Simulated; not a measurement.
# B2Au3Cd, a composed functional: a self-consistent calculation at fixed positions

Program: an electronic-structure code (development build), plane waves with its own PAW datasets. The cell is a known structure type with other elements put in, at an estimated volume, with no exact symmetry. It was generated, and needn't be a real material.

## Input

Lengths are in Å, energies in eV and positions fractional. Keys for the starting density, mixing and convergence are left out.

```yaml
crystal:
  lattice:
    - [5.9938252, -0.04036525, 0.07963971]
    - [-3.03186973, 5.13954474, 0.04846408]
    - [0.04473244, 0.0572599, 3.30893024]
  atoms:
    - { symbol: B, position: [0.384996, 0.677888, 0.963303] }
    - { symbol: B, position: [0.726838, 0.320343, 0.922406] }
    - { symbol: Au, position: [0.48459, 0.019847, 0.493936] }
    - { symbol: Au, position: [0.492907, 0.500255, 0.522629] }
    - { symbol: Au, position: [0.020746, 0.552643, 0.538263] }
    - { symbol: Cd, position: [0.027074, 0.97019, 0.001324] }
kpoints:
  mp_grid: { grid: [4, 4, 5], shift: [0.0, 0.5, 0.0] }
magnetization:
  spin_polarized: false
scf:
  occupations: { method: fermi_dirac, width: 0.041 }
  lower_state_search: "off"
hamiltonian:
  pseudopotentials: { kind: paw }
  xc: { exchange: b88, correlation: pbe }
basis:
  ecutwfc: 420
```

## Result

- Free energy: -48153.6666 eV per cell, -8025.6111 eV per atom (its zero depends on the PAW datasets)
- Energy extrapolated to zero smearing: -48153.6599 eV per cell
- Valence electrons: 83
- k-points at the start of the run: 40
- Spin: not polarised

Electrons near each atom are the smooth valence density's integral over a sphere (radii in Å: B 1.15, Au 1.40, Cd 1.40). The spheres may overlap, only waves up to 11 Å⁻¹ are summed, and the values aren't ionic charges.

| Atom | Electrons |
|---|---|
| B 1 | 2.61 |
| B 2 | 2.72 |
| Au 3 | 17.97 |
| Au 4 | 17.92 |
| Au 5 | 18.04 |
| Cd 6 | 18.58 |

Long-wave Fourier components of the smooth valence density, as its integral over the cell times exp(-iG·r), in electrons:

| h k l | d, Å | Re | Im |
|---|---|---|---|
| 1 -1 0 | 5.203 | -1.60 | -11.0 |
| 1 0 0 | 5.139 | -1.04 | -6.47 |
| 0 1 0 | 5.117 | -0.24 | 6.37 |
| 0 0 1 | 3.307 | -20.4 | 5.36 |
| 2 -1 0 | 2.996 | 1.28 | -6.74 |
| 1 -2 0 | 2.983 | 1.19 | -6.56 |
| 1 1 0 | 2.946 | 5.21 | 5.29 |
| 1 0 1 | 2.834 | 23.0 | 2.08 |
| 0 1 1 | 2.822 | 21.1 | -4.62 |
| 1 -1 1 | 2.798 | 21.5 | -1.26 |
| 1 -1 -1 | 2.783 | 20.6 | 1.27 |
| 0 1 -1 | 2.734 | 21.8 | 5.22 |
| 1 0 -1 | 2.730 | 22.3 | -0.11 |
| 2 -2 0 | 2.602 | 37.2 | 1.77 |

This state isn't known to be the ground state.
